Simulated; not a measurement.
# Si8Sc4, r2SCAN: a self-consistent calculation at fixed positions

Program: an electronic-structure code (development build), plane waves with its own PAW datasets. The cell is a known structure type with other elements put in, then strained and with its atoms displaced. It was generated, and needn't be a real material.

## Input

Lengths are in Å, energies in eV and positions fractional. Keys for the starting density, mixing and convergence are left out.

```yaml
crystal:
  lattice:
    - [5.369008, 0.054774, -0.022737]
    - [-2.637068, 4.639573, -0.020123]
    - [-0.037063, -0.059273, 8.892392]
  atoms:
    - { symbol: Si, position: [0.959026, 0.000143, 0.976395] }
    - { symbol: Si, position: [0.053077, 0.064587, 0.490043] }
    - { symbol: Sc, position: [0.345588, 0.683488, 0.047116] }
    - { symbol: Sc, position: [0.675228, 0.339085, 0.538046] }
    - { symbol: Sc, position: [0.28366, 0.655004, 0.417951] }
    - { symbol: Sc, position: [0.680873, 0.380058, 0.990032] }
    - { symbol: Si, position: [0.771048, 0.664082, 0.239442] }
    - { symbol: Si, position: [0.122684, 0.794872, 0.745589] }
    - { symbol: Si, position: [0.377009, 0.197918, 0.256239] }
    - { symbol: Si, position: [0.111389, 0.357214, 0.760411] }
    - { symbol: Si, position: [0.789157, 0.128621, 0.26123] }
    - { symbol: Si, position: [0.594713, 0.765998, 0.717032] }
kpoints:
  mp_grid: { grid: [4, 4, 2], shift: [0.0, 0.0, 0.5] }
magnetization:
  spin_polarized: false
scf:
  occupations: { method: gaussian, width: 0.0212 }
  lower_state_search: "off"
hamiltonian:
  pseudopotentials: { kind: paw }
  xc: r2scan
basis:
  ecutwfc: 500
```

## Result

- Free energy: -13675.2781 eV per cell, -1139.6065 eV per atom (its zero depends on the PAW datasets)
- Energy extrapolated to zero smearing: -13675.2767 eV per cell
- Valence electrons: 76
- k-points at the start of the run: 16
- Spin: not polarised

Electrons near each atom are the smooth valence density's integral over a sphere (radii in Å: Si 1.40, Sc 1.40). The spheres may overlap, only waves up to 11 Å⁻¹ are summed, and the values aren't ionic charges.

| Atom | Electrons |
|---|---|
| Si 1 | 3.17 |
| Si 2 | 3.22 |
| Sc 3 | 9.47 |
| Sc 4 | 9.48 |
| Sc 5 | 9.47 |
| Sc 6 | 9.58 |
| Si 7 | 3.48 |
| Si 8 | 3.32 |
| Si 9 | 3.45 |
| Si 10 | 3.40 |
| Si 11 | 3.43 |
| Si 12 | 3.20 |

Long-wave Fourier components of the smooth valence density, as its integral over the cell times exp(-iG·r), in electrons:

| h k l | d, Å | Re | Im |
|---|---|---|---|
| 0 0 1 | 8.892 | 0.37 | -4.74 |
| 1 0 0 | 4.694 | -8.61 | 1.04 |
| 0 1 0 | 4.666 | -13.7 | 1.68 |
| 1 -1 0 | 4.613 | -10.8 | -0.44 |
| 0 0 2 | 4.446 | 17.6 | 0.05 |
| 1 0 -1 | 4.175 | 1.43 | -1.60 |
| 0 1 -1 | 4.154 | -4.16 | 2.49 |
| 1 0 1 | 4.128 | -5.80 | 5.20 |
| 0 1 1 | 4.109 | 2.02 | 3.31 |
| 1 -1 -1 | 4.095 | -1.09 | -0.99 |
| 1 -1 1 | 4.094 | 5.44 | 2.18 |
| 1 0 -2 | 3.251 | -12.4 | -0.24 |
| 0 1 -2 | 3.240 | -7.86 | -2.57 |
| 1 0 2 | 3.206 | -2.41 | 5.70 |

This state isn't known to be the ground state.
